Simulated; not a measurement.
# Cs2Ni2Zn2Se6, PBE +U: a self-consistent calculation at fixed positions

Program: an electronic-structure code (development build), plane waves with its own PAW datasets. The cell is a known structure type with other elements put in, then strained and with its atoms displaced. It was generated, and needn't be a real material.

## Input

Lengths are in Å, energies in eV and positions fractional. Keys for the starting density, mixing and convergence are left out.

```yaml
crystal:
  lattice:
    - [4.001499, 0.004342, -0.003254]
    - [1.992743, -7.386806, 0.012472]
    - [0.008569, 0.020139, -10.549021]
  atoms:
    - { symbol: Cs, position: [0.761935, 0.550853, 0.748577] }
    - { symbol: Cs, position: [0.229007, 0.495885, 0.242864] }
    - { symbol: Ni, position: [0.02998, 0.002724, 0.977902] }
    - { symbol: Ni, position: [0.977655, 0.999008, 0.486422] }
    - { symbol: Zn, position: [0.477969, 0.058186, 0.759017] }
    - { symbol: Zn, position: [0.493915, 0.920927, 0.237703] }
    - { symbol: Se, position: [0.385457, 0.221148, 0.941363] }
    - { symbol: Se, position: [0.657888, 0.772548, 0.464328] }
    - { symbol: Se, position: [0.665673, 0.777205, 0.052772] }
    - { symbol: Se, position: [0.318987, 0.24829, 0.532347] }
    - { symbol: Se, position: [0.015973, 0.913085, 0.763437] }
    - { symbol: Se, position: [0.914914, 0.108829, 0.247487] }
kpoints:
  mp_grid: { grid: [5, 3, 2], shift: [0.0, 0.0, 0.0] }
magnetization:
  spin_polarized: false
scf:
  occupations: { method: fermi_dirac }
  lower_state_search: "off"
hamiltonian:
  pseudopotentials: { kind: paw }
  xc: pbe
  hubbard:
    projectors: all-electron-ortho-atomic
    sites: [{ species: Zn, l: d, u_eff: 2.58 }]
total_charge: -1
basis:
  ecutwfc: 420
```

## Result

- Free energy: -62470.2762 eV per cell, -5205.8564 eV per atom (its zero depends on the PAW datasets)
- Energy extrapolated to zero smearing: -62470.1162 eV per cell
- Valence electrons: 175
- k-points at the start of the run: 16
- Spin: not polarised

Electrons near each atom are the smooth valence density's integral over a sphere (radii in Å: Cs 1.40, Ni 1.38, Zn 1.40, Se 1.40). The spheres may overlap, only waves up to 11 Å⁻¹ are summed, and the values aren't ionic charges.

| Atom | Electrons |
|---|---|
| Cs 1 | 6.74 |
| Cs 2 | 6.74 |
| Ni 3 | 17.38 |
| Ni 4 | 17.21 |
| Zn 5 | 11.73 |
| Zn 6 | 11.51 |
| Se 7 | 15.10 |
| Se 8 | 15.00 |
| Se 9 | 15.10 |
| Se 10 | 14.88 |
| Se 11 | 15.37 |
| Se 12 | 15.10 |

Eigenvalues of the Hubbard occupation matrices (for one spin):

- Zn 5 3d: 0.99 1.00 1.00 1.00 1.00
- Zn 6 3d: 1.00 1.00 1.00 1.00 1.00

Long-wave Fourier components of the smooth valence density, as its integral over the cell times exp(-iG·r), in electrons:

| h k l | d, Å | Re | Im |
|---|---|---|---|
| 0 0 1 | 10.549 | 2.07 | 1.10 |
| 0 1 0 | 7.389 | 71.9 | 1.40 |
| 0 1 -1 | 6.063 | -1.26 | -1.91 |
| 0 1 1 | 6.041 | 10.8 | 3.31 |
| 0 0 2 | 5.274 | 18.0 | 9.34 |
| 0 1 -2 | 4.301 | 0.71 | -10.5 |
| 0 1 2 | 4.285 | 11.9 | 8.74 |
| 1 0 0 | 3.865 | 7.09 | 4.46 |
| 1 1 0 | 3.860 | -11.0 | 3.49 |
| 0 2 0 | 3.695 | 9.92 | 0.78 |
| 1 0 1 | 3.632 | 8.46 | -0.42 |
| 1 1 1 | 3.626 | -9.92 | -3.40 |
| 1 0 -1 | 3.626 | -14.6 | -3.13 |
| 1 1 -1 | 3.624 | 13.3 | 0.23 |

This state isn't known to be the ground state.
